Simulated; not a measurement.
# Pt2Hg2As2S6, r2SCAN: a self-consistent calculation at fixed positions

Program: an electronic-structure code (development build), plane waves with its own PAW datasets. The cell is a known structure type with other elements put in, then strained and with its atoms displaced. It was generated, and needn't be a real material.

## Input

Lengths are in Å, energies in eV and positions fractional. Keys for the starting density, mixing and convergence are left out.

```yaml
crystal:
  lattice:
    - [-7.534698, -0.137496, 0.087752]
    - [-1.510555, -5.655357, 2.908172]
    - [-1.309877, 5.693745, 3.074481]
  atoms:
    - { symbol: Pt, position: [0.754824, 0.974946, 0.01824] }
    - { symbol: Pt, position: [0.241743, 0.018554, 0.978657] }
    - { symbol: Hg, position: [0.216517, 0.71042, 0.339196] }
    - { symbol: Hg, position: [0.709919, 0.345617, 0.708852] }
    - { symbol: As, position: [0.703686, 0.675502, 0.392256] }
    - { symbol: As, position: [0.213133, 0.371185, 0.66105] }
    - { symbol: S, position: [0.57727, 0.423811, 0.442812] }
    - { symbol: S, position: [0.076627, 0.44882, 0.424069] }
    - { symbol: S, position: [0.008144, 0.184321, 0.753082] }
    - { symbol: S, position: [0.522939, 0.753531, 0.184587] }
    - { symbol: S, position: [0.559772, 0.031193, 0.773343] }
    - { symbol: S, position: [0.068844, 0.750294, 0.015728] }
kpoints:
  mp_grid: { grid: [3, 4, 4], shift: [0.5, 0.5, 0.0] }
magnetization:
  spin_polarized: false
scf:
  occupations: { method: cold, width: 0.0192 }
  lower_state_search: "off"
hamiltonian:
  pseudopotentials: { kind: paw }
  xc: r2scan
basis:
  ecutwfc: 500
```

## Result

- Free energy: -67891.9186 eV per cell, -5657.6599 eV per atom (its zero depends on the PAW datasets)
- Energy extrapolated to zero smearing: -67891.9186 eV per cell
- Valence electrons: 142
- k-points at the start of the run: 24
- Spin: not polarised

Electrons near each atom are the smooth valence density's integral over a sphere (radii in Å: Pt 1.40, Hg 1.40, As 1.40, S 1.32). The spheres may overlap, only waves up to 11 Å⁻¹ are summed, and the values aren't ionic charges.

| Atom | Electrons |
|---|---|
| Pt 1 | 16.81 |
| Pt 2 | 16.75 |
| Hg 3 | 18.62 |
| Hg 4 | 18.70 |
| As 5 | 14.29 |
| As 6 | 14.23 |
| S 7 | 5.42 |
| S 8 | 5.39 |
| S 9 | 5.36 |
| S 10 | 5.37 |
| S 11 | 5.42 |
| S 12 | 5.48 |

Long-wave Fourier components of the smooth valence density, as its integral over the cell times exp(-iG·r), in electrons:

| h k l | d, Å | Re | Im |
|---|---|---|---|
| 1 0 0 | 6.773 | -0.22 | -0.14 |
| 0 1 -1 | 5.670 | 0.91 | 0.58 |
| 0 0 1 | 5.334 | -1.19 | 5.85 |
| 1 1 0 | 5.282 | 6.71 | -2.27 |
| 1 0 1 | 5.240 | -5.26 | 1.69 |
| 0 1 0 | 5.203 | -0.25 | 5.66 |
| 1 1 -1 | 4.448 | -3.76 | 4.49 |
| 1 -1 1 | 4.254 | 6.10 | -2.58 |
| 1 0 -1 | 3.592 | 10.0 | -0.62 |
| 2 1 0 | 3.573 | -1.09 | 9.90 |
| 2 0 1 | 3.508 | -0.25 | 10.3 |
| 1 -1 0 | 3.500 | -5.20 | 0.54 |
| 2 0 0 | 3.386 | -53.0 | -33.8 |
| 1 1 1 | 3.307 | 1.73 | 0.44 |

This state isn't known to be the ground state.
